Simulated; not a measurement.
# I4Tl2Ag2O, PBE: a self-consistent calculation at fixed positions

Program: an electronic-structure code (development build), plane waves with its own PAW datasets. The cell is a crystal's, with a point defect. It was generated, and needn't be a real material.

## Input

Lengths are in Å, energies in eV and positions fractional. Keys for the starting density, mixing and convergence are left out.

```yaml
crystal:
  lattice:
    - [-4.113257, 4.056405, 3.848454]
    - [4.189643, -3.999672, 3.869852]
    - [4.124968, 4.011383, -3.786685]
  atoms:
    - { symbol: I, position: [0.69388, 0.161741, 0.861801] }
    - { symbol: I, position: [0.175035, 0.311673, 0.488174] }
    - { symbol: I, position: [0.329582, 0.807385, 0.142474] }
    - { symbol: I, position: [0.843311, 0.686876, 0.531709] }
    - { symbol: Tl, position: [0.224231, 0.244208, 0.991103] }
    - { symbol: Tl, position: [0.732368, 0.744033, 0.993614] }
    - { symbol: Ag, position: [0.247526, 0.752606, 0.492823] }
    - { symbol: Ag, position: [0.745295, 0.249465, 0.483626] }
    - { symbol: O, position: [0.588644, 0.804688, 0.32968] }
kpoints:
  mp_grid: { grid: [3, 3, 3], shift: [0.0, 0.5, 0.0] }
magnetization:
  spin_polarized: false
scf:
  occupations: { method: fermi_dirac }
  lower_state_search: "off"
hamiltonian:
  pseudopotentials: { kind: paw }
  xc: pbe
basis:
  ecutwfc: 420
```

## Result

- Free energy: -68687.3753 eV per cell, -7631.9306 eV per atom (its zero depends on the PAW datasets)
- Energy extrapolated to zero smearing: -68687.3746 eV per cell
- Valence electrons: 138
- k-points at the start of the run: 14
- Spin: not polarised

Electrons near each atom are the smooth valence density's integral over a sphere (radii in Å: I 1.40, Tl 1.40, Ag 1.40, O 0.95). The spheres may overlap, only waves up to 11 Å⁻¹ are summed, and the values aren't ionic charges.

| Atom | Electrons |
|---|---|
| I 1 | 15.10 |
| I 2 | 15.10 |
| I 3 | 15.40 |
| I 4 | 15.11 |
| Tl 5 | 11.15 |
| Tl 6 | 11.15 |
| Ag 7 | 18.00 |
| Ag 8 | 17.99 |
| O 9 | 5.69 |

Long-wave Fourier components of the smooth valence density, as its integral over the cell times exp(-iG·r), in electrons:

| h k l | d, Å | Re | Im |
|---|---|---|---|
| 0 0 1 | 5.797 | -25.3 | -4.71 |
| 1 -1 0 | 5.782 | -22.3 | 10.4 |
| 0 1 0 | 5.713 | 3.80 | 6.31 |
| 1 0 0 | 5.618 | -1.73 | 3.13 |
| 1 0 -1 | 5.600 | 0.91 | -6.16 |
| 0 1 -1 | 5.535 | -2.25 | -1.33 |
| 1 -1 -1 | 4.157 | 10.1 | 0.63 |
| 1 -1 1 | 4.034 | 22.7 | 6.72 |
| 1 1 -1 | 3.858 | 6.87 | -1.28 |
| 0 1 1 | 3.368 | 29.2 | -2.15 |
| 1 -2 0 | 3.344 | -27.3 | 4.66 |
| 2 -1 -1 | 3.316 | -25.2 | 2.37 |
| 1 0 1 | 3.315 | -28.9 | 5.96 |
| 1 0 -2 | 3.304 | 32.3 | 1.22 |

This state isn't known to be the ground state.
